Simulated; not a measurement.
# Ni5Dy, PBE +U: a self-consistent calculation at fixed positions

Program: an electronic-structure code (development build), plane waves with its own PAW datasets. The cell matches entry 2310274 of the Crystallography Open Database, at 0.997 times its volume per atom.

## Input

Lengths are in Å, energies in eV and positions fractional. Keys for the starting density, mixing and convergence are left out.

```yaml
crystal:
  lattice:
    - [4.87077771, 0.0, 0.0]
    - [-2.43538885, 4.21821377, 0.0]
    - [0.0, 0.0, 3.96337608]
  atoms:
    - { symbol: Ni, position: [0.3333, 0.6667, 0.0], spin: 2.0 }
    - { symbol: Ni, position: [0.6666, 0.3333, 0.0], spin: -2.0 }
    - { symbol: Dy, position: [0.0, 0.0, 0.0], spin: 5.0 }
    - { symbol: Ni, position: [0.5, 0.0, 0.5], spin: -2.0 }
    - { symbol: Ni, position: [0.5, 0.5, 0.5], spin: 2.0 }
    - { symbol: Ni, position: [0.0, 0.5, 0.5], spin: -2.0 }
kpoints:
  mp_grid: { grid: [4, 4, 5], shift: [0.0, 0.0, 0.5] }
magnetization:
  spin_polarized: true
scf:
  occupations: { method: methfessel_paxton, width: 0.1956 }
hamiltonian:
  pseudopotentials: { kind: paw }
  xc: pbe
  hubbard:
    projectors: atomic
    sites:
      - { species: Dy, l: f, u_eff: 6.09 }
      - { species: Ni, l: d, u_eff: 3.19 }
basis:
  ecutwfc: 420
```

## Result

- Free energy: -39798.8488 eV per cell, -6633.1415 eV per atom (its zero depends on the PAW datasets)
- Energy extrapolated to zero smearing: -39798.8507 eV per cell
- Valence electrons: 110
- k-points at the start of the run: 42 (the crystal's symmetry wasn't imposed)
- Spin: collinear
- Total spin moment of the cell: about 3.3 μB

Electrons near each atom are the smooth valence density's integral over a sphere (radii in Å: Ni 1.38, Dy 1.40). The spheres may overlap, only waves up to 11 Å⁻¹ are summed, and the values aren't ionic charges. The spin moments are the program's own, from other spheres that don't overlap.

| Atom | Electrons | Spin moment, μB |
|---|---|---|
| Ni 1 | 17.96 | -0.35 |
| Ni 2 | 17.96 | -0.35 |
| Dy 3 | 17.76 | 5.08 |
| Ni 4 | 17.96 | -0.48 |
| Ni 5 | 17.96 | -0.48 |
| Ni 6 | 17.96 | -0.48 |

Long-wave Fourier components of the smooth valence density, as its integral over the cell times exp(-iG·r), in electrons:

| h k l | d, Å | Re | Im |
|---|---|---|---|
| 1 0 0 | 4.218 | -15.8 | 0.00 |
| 1 -1 0 | 4.218 | -15.8 | 0.00 |
| 0 1 0 | 4.218 | -15.8 | 0.00 |
| 0 0 1 | 3.963 | -0.37 | 0.00 |
| 1 0 1 | 2.888 | 12.1 | 0.00 |
| 1 0 -1 | 2.888 | 12.1 | 0.00 |
| 1 -1 1 | 2.888 | 12.1 | 0.00 |
| 1 -1 -1 | 2.888 | 12.1 | 0.00 |
| 0 1 1 | 2.888 | 12.1 | 0.00 |
| 0 1 -1 | 2.888 | 12.1 | 0.00 |
| 2 -1 0 | 2.435 | 22.5 | 0.02 |
| 1 1 0 | 2.435 | 22.5 | 0.01 |
| 1 -2 0 | 2.435 | 22.5 | 0.01 |
| 2 0 0 | 2.109 | 30.8 | -0.01 |

This state isn't known to be the ground state. An open f shell has many self-consistent states, and a run often ends in a higher one.
